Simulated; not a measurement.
# MgAlF5, PBEsol: a self-consistent calculation at fixed positions

Program: an electronic-structure code (development build), plane waves with its own PAW datasets. The cell is strained, with displaced atoms. It was generated, and needn't be a real material.

## Input

Lengths are in Å, energies in eV and positions fractional. Keys for the starting density, mixing and convergence are left out.

```yaml
crystal:
  lattice:
    - [0.05938, 0.096536, 3.561172]
    - [3.755396, -2.950562, 1.758074]
    - [3.836349, 3.117136, -1.636265]
  atoms:
    - { symbol: Mg, position: [0.973608, 0.0073, 0.990071] }
    - { symbol: Al, position: [0.9803, 0.515457, 0.500543] }
    - { symbol: F, position: [0.984437, 0.727639, 0.734137] }
    - { symbol: F, position: [0.988175, 0.266967, 0.278093] }
    - { symbol: F, position: [0.493433, 0.488164, 0.469897] }
    - { symbol: F, position: [0.695199, 0.787767, 0.199553] }
    - { symbol: F, position: [0.239092, 0.254077, 0.774898] }
kpoints:
  mp_grid: { grid: [6, 4, 4], shift: [0.0, 0.0, 0.0] }
magnetization:
  spin_polarized: false
scf:
  occupations: { method: fermi_dirac }
  lower_state_search: "off"
hamiltonian:
  pseudopotentials: { kind: paw }
  xc: pbesol
basis:
  ecutwfc: 420
```

## Result

- Free energy: -6448.4021 eV per cell, -921.2003 eV per atom (its zero depends on the PAW datasets)
- Energy extrapolated to zero smearing: -6448.4021 eV per cell
- Valence electrons: 48
- k-points at the start of the run: 52
- Spin: not polarised

Electrons near each atom are the smooth valence density's integral over a sphere (radii in Å: Mg 1.40, Al 1.40, F 0.96). The spheres may overlap, only waves up to 11 Å⁻¹ are summed, and the values aren't ionic charges.

| Atom | Electrons |
|---|---|
| Mg 1 | 8.97 |
| Al 2 | 5.92 |
| F 3 | 6.80 |
| F 4 | 6.78 |
| F 5 | 6.83 |
| F 6 | 6.78 |
| F 7 | 6.82 |

Long-wave Fourier components of the smooth valence density, as its integral over the cell times exp(-iG·r), in electrons:

| h k l | d, Å | Re | Im |
|---|---|---|---|
| 0 0 1 | 4.883 | 1.73 | -0.43 |
| 0 1 0 | 4.680 | 0.22 | -0.98 |
| 0 1 1 | 3.792 | 14.4 | 1.26 |
| 1 1 0 | 3.259 | -0.69 | 0.47 |
| 1 0 -1 | 3.182 | -0.41 | -1.76 |
| 1 0 0 | 3.152 | 11.7 | 1.66 |
| 0 1 -1 | 3.077 | 14.0 | 1.41 |
| 1 1 -1 | 3.010 | 10.6 | 2.42 |
| 1 1 1 | 2.485 | -10.1 | -1.30 |
| 0 0 2 | 2.441 | -6.76 | 1.87 |
| 0 1 2 | 2.375 | 9.04 | -1.64 |
| 1 -1 -1 | 2.367 | -7.34 | 1.00 |
| 1 2 0 | 2.363 | -7.95 | -1.43 |
| 1 0 -2 | 2.352 | -10.0 | 0.25 |

This state isn't known to be the ground state.
